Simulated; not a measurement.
# CoF2, PBE0: a self-consistent calculation at fixed positions

Program: an electronic-structure code (development build), plane waves with its own PAW datasets. The cell is a known structure type with other elements put in, at an estimated volume. It was generated, and needn't be a real material.

## Input

Lengths are in Å, energies in eV and positions fractional. Keys for the starting density, mixing and convergence are left out.

```yaml
crystal:
  lattice:
    - [0.0, 2.366872, 2.366872]
    - [2.366872, 0.0, 2.366872]
    - [2.366872, 2.366872, 0.0]
  atoms:
    - { symbol: Co, position: [0.0, 0.0, 0.0], spin: 3.0 }
    - { symbol: F, position: [0.25, 0.25, 0.25] }
    - { symbol: F, position: [0.75, 0.75, 0.75] }
kpoints:
  mp_grid: { grid: [4, 4, 4], shift: [0, 0, 0] }
magnetization:
  spin_polarized: true
scf:
  occupations: { method: fermi_dirac }
hamiltonian:
  pseudopotentials: { kind: paw }
  xc: pbe0
basis:
  ecutwfc: 420
```

## Result

The hybrid ran on the mesh above. Its free energy and density were then corrected to a 7×7×7 mesh, by adding the change that a PBE run showed between the two meshes.

- Free energy: -6742.0830 eV per cell, -2247.3610 eV per atom (its zero depends on the PAW datasets)
- Valence electrons: 31
- k-points at the start of the run: 8
- Spin: collinear
- Total spin moment of the cell: about 3.0 μB

Electrons near each atom are the smooth valence density's integral over a sphere (radii in Å: Co 1.39, F 0.96). The spheres may overlap, only waves up to 11 Å⁻¹ are summed, and the values aren't ionic charges. The spin moments are the program's own, from other spheres that don't overlap.

| Atom | Electrons | Spin moment, μB |
|---|---|---|
| Co 1 | 16.73 | 2.67 |
| F 2 | 6.85 | 0.11 |
| F 3 | 6.85 | 0.11 |

Long-wave Fourier components of the smooth valence density, as the integral over the cell of the density times exp(-iG·r), in electrons:

| h k l | d, Å | Re | Im |
|---|---|---|---|
| 0 0 1 | 2.733 | 11.9 | 0.00 |
| 0 1 0 | 2.733 | 11.9 | 0.00 |
| 1 0 0 | 2.733 | 11.9 | 0.00 |
| 1 1 1 | 2.733 | 11.9 | 0.00 |
| 0 1 1 | 2.367 | 1.47 | 0.00 |
| 1 0 1 | 2.367 | 1.47 | 0.00 |
| 1 1 0 | 2.367 | 1.47 | 0.00 |
| 0 1 -1 | 1.674 | 14.6 | 0.00 |
| 1 0 -1 | 1.674 | 14.6 | 0.00 |
| 1 1 2 | 1.674 | 14.6 | 0.00 |
| 1 2 1 | 1.674 | 14.6 | 0.00 |
| 1 -1 0 | 1.674 | 14.6 | 0.00 |
| 2 1 1 | 1.674 | 14.6 | 0.00 |
| 0 1 2 | 1.427 | 6.75 | 0.00 |

This state isn't known to be the ground state. The atoms' spin moments are those before the correction to the finer mesh. A hybrid can settle in a wrong state on a partly filled d or f shell, so these values are doubtful.
